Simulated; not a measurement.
# CeSb, PBE: a self-consistent calculation at fixed positions

Program: an electronic-structure code (development build), plane waves with its own PAW datasets. The cell is strained, with displaced atoms. It was generated, and needn't be a real material.

## Input

Lengths are in Å, energies in eV and positions fractional. Keys for the starting density, mixing and convergence are left out.

```yaml
crystal:
  lattice:
    - [0.026249, 3.23539, 3.269072]
    - [3.219834, 0.015671, 3.27965]
    - [3.207513, 3.233647, 0.027992]
  atoms:
    - { symbol: Ce, position: [0.055302, 0.965623, 0.019702] }
    - { symbol: Sb, position: [0.493392, 0.46263, 0.471851] }
kpoints:
  mp_grid: { grid: [5, 5, 5], shift: [0.0, 0.0, 0.0] }
magnetization:
  spin_polarized: false
scf:
  occupations: { method: fermi_dirac }
  lower_state_search: "off"
hamiltonian:
  pseudopotentials: { kind: paw }
  xc: pbe
basis:
  ecutwfc: 420
```

## Result

- Free energy: -13061.8168 eV per cell, -6530.9084 eV per atom (its zero depends on the PAW datasets)
- Energy extrapolated to zero smearing: -13061.6743 eV per cell
- Valence electrons: 27
- k-points at the start of the run: 63
- Spin: not polarised

Electrons near each atom are the smooth valence density's integral over a sphere (radii in Å: Ce 1.40, Sb 1.40). The spheres may overlap, only waves up to 11 Å⁻¹ are summed, and the values aren't ionic charges.

| Atom | Electrons |
|---|---|
| Ce 1 | 9.31 |
| Sb 2 | 13.29 |

Long-wave Fourier components of the smooth valence density, as its integral over the cell times exp(-iG·r), in electrons:

| h k l | d, Å | Re | Im |
|---|---|---|---|
| 1 1 1 | 3.755 | -3.45 | -6.24 |
| 0 1 0 | 3.731 | -4.16 | -1.12 |
| 1 0 0 | 3.715 | -4.67 | -2.55 |
| 0 0 1 | 3.712 | -4.20 | -2.62 |
| 1 1 0 | 3.260 | 14.3 | 1.93 |
| 1 0 1 | 3.227 | 13.7 | -0.24 |
| 0 1 1 | 3.200 | 13.6 | 4.23 |
| 2 1 1 | 2.300 | 8.13 | 1.78 |
| 1 2 1 | 2.298 | 7.85 | 4.23 |
| 0 1 -1 | 2.287 | 9.13 | 1.23 |
| 1 1 2 | 2.277 | 7.77 | 3.05 |
| 1 0 -1 | 2.270 | 9.09 | -1.46 |
| 1 -1 0 | 2.267 | 8.65 | -2.60 |
| 2 2 1 | 1.971 | -2.84 | -4.41 |

This state isn't known to be the ground state.
